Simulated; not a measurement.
# CsTl4P3, a composed functional: a self-consistent calculation at fixed positions

Program: an electronic-structure code (development build), plane waves with its own PAW datasets. The cell is a known structure type with other elements put in, then strained and with its atoms displaced. It was generated, and needn't be a real material.

## Input

Lengths are in Å, energies in eV and positions fractional. Keys for the starting density, mixing and convergence are left out.

```yaml
crystal:
  lattice:
    - [4.624837, -0.010789, 0.008083]
    - [-0.010789, 4.541495, 0.012693]
    - [0.02005, 0.031484, 11.28943]
  atoms:
    - { symbol: Cs, position: [0.008085, 0.957645, 0.506762] }
    - { symbol: Tl, position: [0.057354, 0.520399, 0.168123] }
    - { symbol: Tl, position: [0.45273, 0.93763, 0.140207] }
    - { symbol: Tl, position: [0.046282, 0.480396, 0.851344] }
    - { symbol: Tl, position: [0.492156, 0.995157, 0.848073] }
    - { symbol: P, position: [0.484651, 0.504156, 0.288395] }
    - { symbol: P, position: [0.481339, 0.511101, 0.710278] }
    - { symbol: P, position: [0.023789, 0.984715, 0.006454] }
kpoints:
  mp_grid: { grid: [4, 4, 2], shift: [0.0, 0.5, 0.5] }
magnetization:
  spin_polarized: false
scf:
  occupations: { method: cold, width: 0.0362 }
  lower_state_search: "off"
hamiltonian:
  pseudopotentials: { kind: paw }
  xc: { exchange: r2scan, correlation: pbe }
basis:
  ecutwfc: 500
```

## Result

- Free energy: -53787.2097 eV per cell, -6723.4012 eV per atom (its zero depends on the PAW datasets)
- Energy extrapolated to zero smearing: -53787.2098 eV per cell
- Valence electrons: 76
- k-points at the start of the run: 16
- Spin: not polarised

Electrons near each atom are the smooth valence density's integral over a sphere (radii in Å: Cs 1.40, Tl 1.40, P 1.39). The spheres may overlap, only waves up to 11 Å⁻¹ are summed, and the values aren't ionic charges.

| Atom | Electrons |
|---|---|
| Cs 1 | 6.68 |
| Tl 2 | 11.48 |
| Tl 3 | 11.46 |
| Tl 4 | 11.36 |
| Tl 5 | 11.35 |
| P 6 | 4.47 |
| P 7 | 4.38 |
| P 8 | 4.48 |

Long-wave Fourier components of the smooth valence density, as its integral over the cell times exp(-iG·r), in electrons:

| h k l | d, Å | Re | Im |
|---|---|---|---|
| 0 0 1 | 11.289 | 22.6 | -0.10 |
| 0 0 2 | 5.645 | -10.8 | -0.25 |
| 1 0 0 | 4.625 | 1.29 | -10.9 |
| 0 1 0 | 4.541 | 0.99 | 6.00 |
| 1 0 1 | 4.285 | -4.16 | -6.15 |
| 1 0 -1 | 4.274 | 0.55 | -4.09 |
| 0 1 1 | 4.221 | 4.83 | 2.78 |
| 0 1 -1 | 4.205 | -3.59 | -0.44 |
| 0 0 3 | 3.763 | -30.0 | 1.62 |
| 1 0 2 | 3.584 | 6.61 | 2.99 |
| 1 0 -2 | 3.571 | 11.1 | 2.24 |
| 0 1 2 | 3.548 | 17.8 | -0.83 |
| 0 1 -2 | 3.529 | 8.18 | 1.14 |
| 1 -1 0 | 3.248 | -19.8 | 4.34 |

This state isn't known to be the ground state.
